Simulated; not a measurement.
# Ge4Ca2Be4, r2SCAN with spin-orbit coupling: a self-consistent calculation at fixed positions

Program: an electronic-structure code (development build), plane waves with its own PAW datasets. The cell is a crystal's, with a point defect. It was generated, and needn't be a real material.

## Input

Lengths are in Å, energies in eV and positions fractional. Keys for the starting density, mixing and convergence are left out.

```yaml
crystal:
  lattice:
    - [4.093546, -0.030104, -0.01414]
    - [-0.030104, 4.007718, -0.014901]
    - [-0.034893, -0.036771, 9.880185]
  atoms:
    - { symbol: Ge, position: [0.24418, 0.242794, 0.36543] }
    - { symbol: Ca, position: [0.747542, 0.735985, 0.620419] }
    - { symbol: Ge, position: [0.254871, 0.272943, 0.747823] }
    - { symbol: Ca, position: [0.749278, 0.745034, 0.24821] }
    - { symbol: Be, position: [0.22417, 0.247574, 0.110723] }
    - { symbol: Be, position: [0.744148, 0.752435, 0.894799] }
    - { symbol: Ge, position: [0.758416, 0.250671, 0.00057] }
    - { symbol: Ge, position: [0.255528, 0.756017, 0.993793] }
    - { symbol: Be, position: [0.753174, 0.240145, 0.505838] }
    - { symbol: Be, position: [0.253892, 0.752582, 0.49758] }
kpoints:
  mp_grid: { grid: [5, 5, 2], shift: [0.0, 0.5, 0.5] }
magnetization:
  noncollinear: true
  spin_orbit: true
scf:
  occupations: { method: fermi_dirac }
hamiltonian:
  pseudopotentials: { kind: paw_fr }
  xc: r2scan
basis:
  ecutwfc: 500
```

## Result

- Free energy: -21210.8564 eV per cell, -2121.0856 eV per atom (its zero depends on the PAW datasets)
- Energy extrapolated to zero smearing: -21210.7701 eV per cell
- Valence electrons: 84
- k-points at the start of the run: 25
- Spin: spinor wavefunctions, with every site's spin moment under 0.01 μB

Electrons near each atom are the smooth valence density's integral over a sphere (radii in Å: Ge 1.40, Ca 1.40, Be 1.31). The spheres may overlap, only waves up to 11 Å⁻¹ are summed, and the values aren't ionic charges.

| Atom | Electrons |
|---|---|
| Ge 1 | 13.03 |
| Ca 2 | 8.91 |
| Ge 3 | 12.59 |
| Ca 4 | 8.50 |
| Be 5 | 2.13 |
| Be 6 | 2.09 |
| Ge 7 | 13.14 |
| Ge 8 | 13.12 |
| Be 9 | 1.85 |
| Be 10 | 1.85 |

Long-wave Fourier components of the smooth valence density, as its integral over the cell times exp(-iG·r), in electrons:

| h k l | d, Å | Re | Im |
|---|---|---|---|
| 0 0 1 | 9.880 | 10.3 | 0.96 |
| 0 0 2 | 4.940 | 6.38 | 4.31 |
| 1 0 0 | 4.093 | 0.27 | -8.47 |
| 0 1 0 | 4.007 | -1.43 | -8.40 |
| 1 0 -1 | 3.791 | -3.87 | 3.46 |
| 1 0 1 | 3.772 | 4.10 | 1.81 |
| 0 1 -1 | 3.723 | -2.62 | 4.69 |
| 0 1 1 | 3.704 | 3.49 | 0.50 |
| 0 0 3 | 3.293 | 30.9 | -4.07 |
| 1 0 -2 | 3.163 | -14.7 | 5.45 |
| 1 0 2 | 3.141 | 15.6 | 6.00 |
| 0 1 -2 | 3.124 | -11.3 | 4.54 |
| 0 1 2 | 3.101 | 15.1 | 6.58 |
| 1 -1 0 | 2.885 | 10.6 | 1.05 |

A later search on this cell and these settings reached a state 4.1 meV per atom lower, so the state above isn't the ground state.
